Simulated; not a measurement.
# K2S8Li2Si2, r2SCAN: a self-consistent calculation at fixed positions

Program: an electronic-structure code (development build), plane waves with its own PAW datasets. The cell is a known structure type with other elements put in, then strained and with its atoms displaced. It was generated, and needn't be a real material.

## Input

Lengths are in Å, energies in eV and positions fractional. Keys for the starting density, mixing and convergence are left out.

```yaml
crystal:
  lattice:
    - [6.191418, 0.002703, -0.000531]
    - [0.002732, 6.458395, 0.072279]
    - [-2.482811, 0.089662, 7.919923]
  atoms:
    - { symbol: K, position: [0.739583, 0.247005, 0.932983] }
    - { symbol: K, position: [0.271666, 0.745384, 0.064948] }
    - { symbol: S, position: [0.995762, 0.994293, 0.285583] }
    - { symbol: S, position: [0.003576, 0.486587, 0.725128] }
    - { symbol: S, position: [0.997648, 0.007882, 0.723849] }
    - { symbol: S, position: [0.00996, 0.489791, 0.285998] }
    - { symbol: Li, position: [0.767518, 0.246059, 0.457404] }
    - { symbol: Li, position: [0.22531, 0.743511, 0.545293] }
    - { symbol: Si, position: [0.201959, 0.251379, 0.306538] }
    - { symbol: Si, position: [0.790236, 0.760118, 0.686476] }
    - { symbol: S, position: [0.40617, 0.260057, 0.149911] }
    - { symbol: S, position: [0.596679, 0.754432, 0.829453] }
    - { symbol: S, position: [0.384034, 0.232091, 0.547624] }
    - { symbol: S, position: [0.619617, 0.750439, 0.439277] }
kpoints:
  mp_grid: { grid: [3, 3, 3], shift: [0.0, 0.5, 0.5] }
magnetization:
  spin_polarized: false
scf:
  occupations: { method: cold, width: 0.0149 }
  lower_state_search: "off"
hamiltonian:
  pseudopotentials: { kind: paw }
  xc: r2scan
basis:
  ecutwfc: 500
```

## Result

- Free energy: -12028.7943 eV per cell, -859.1996 eV per atom (its zero depends on the PAW datasets)
- Energy extrapolated to zero smearing: -12028.7938 eV per cell
- Valence electrons: 80
- k-points at the start of the run: 14
- Spin: not polarised

Electrons near each atom are the smooth valence density's integral over a sphere (radii in Å: K 1.40, S 1.32, Li 1.40, Si 1.40). The spheres may overlap, only waves up to 11 Å⁻¹ are summed, and the values aren't ionic charges.

| Atom | Electrons |
|---|---|
| K 1 | 7.84 |
| K 2 | 7.83 |
| S 3 | 5.36 |
| S 4 | 5.28 |
| S 5 | 5.41 |
| S 6 | 5.51 |
| Li 7 | 2.46 |
| Li 8 | 2.44 |
| Si 9 | 4.92 |
| Si 10 | 4.80 |
| S 11 | 5.37 |
| S 12 | 5.52 |
| S 13 | 5.37 |
| S 14 | 5.35 |

Long-wave Fourier components of the smooth valence density, as its integral over the cell times exp(-iG·r), in electrons:

| h k l | d, Å | Re | Im |
|---|---|---|---|
| 0 0 1 | 7.918 | -1.27 | 0.17 |
| 0 1 0 | 6.457 | 0.47 | -0.79 |
| 1 0 0 | 5.908 | 4.96 | 0.05 |
| 1 0 -1 | 5.607 | 8.17 | -0.57 |
| 0 1 1 | 5.061 | -5.16 | 0.44 |
| 0 1 -1 | 4.950 | 3.63 | -1.06 |
| 1 1 0 | 4.375 | 2.87 | -0.02 |
| 1 -1 0 | 4.342 | -3.21 | 2.11 |
| 1 -1 -1 | 4.252 | -9.17 | 0.97 |
| 1 1 -1 | 4.215 | 9.35 | 0.43 |
| 1 0 1 | 4.174 | -12.8 | -0.06 |
| 0 0 2 | 3.959 | -2.16 | 0.92 |
| 1 0 -2 | 3.867 | -0.77 | -1.76 |
| 1 1 1 | 3.533 | 12.5 | 0.10 |

This state isn't known to be the ground state.
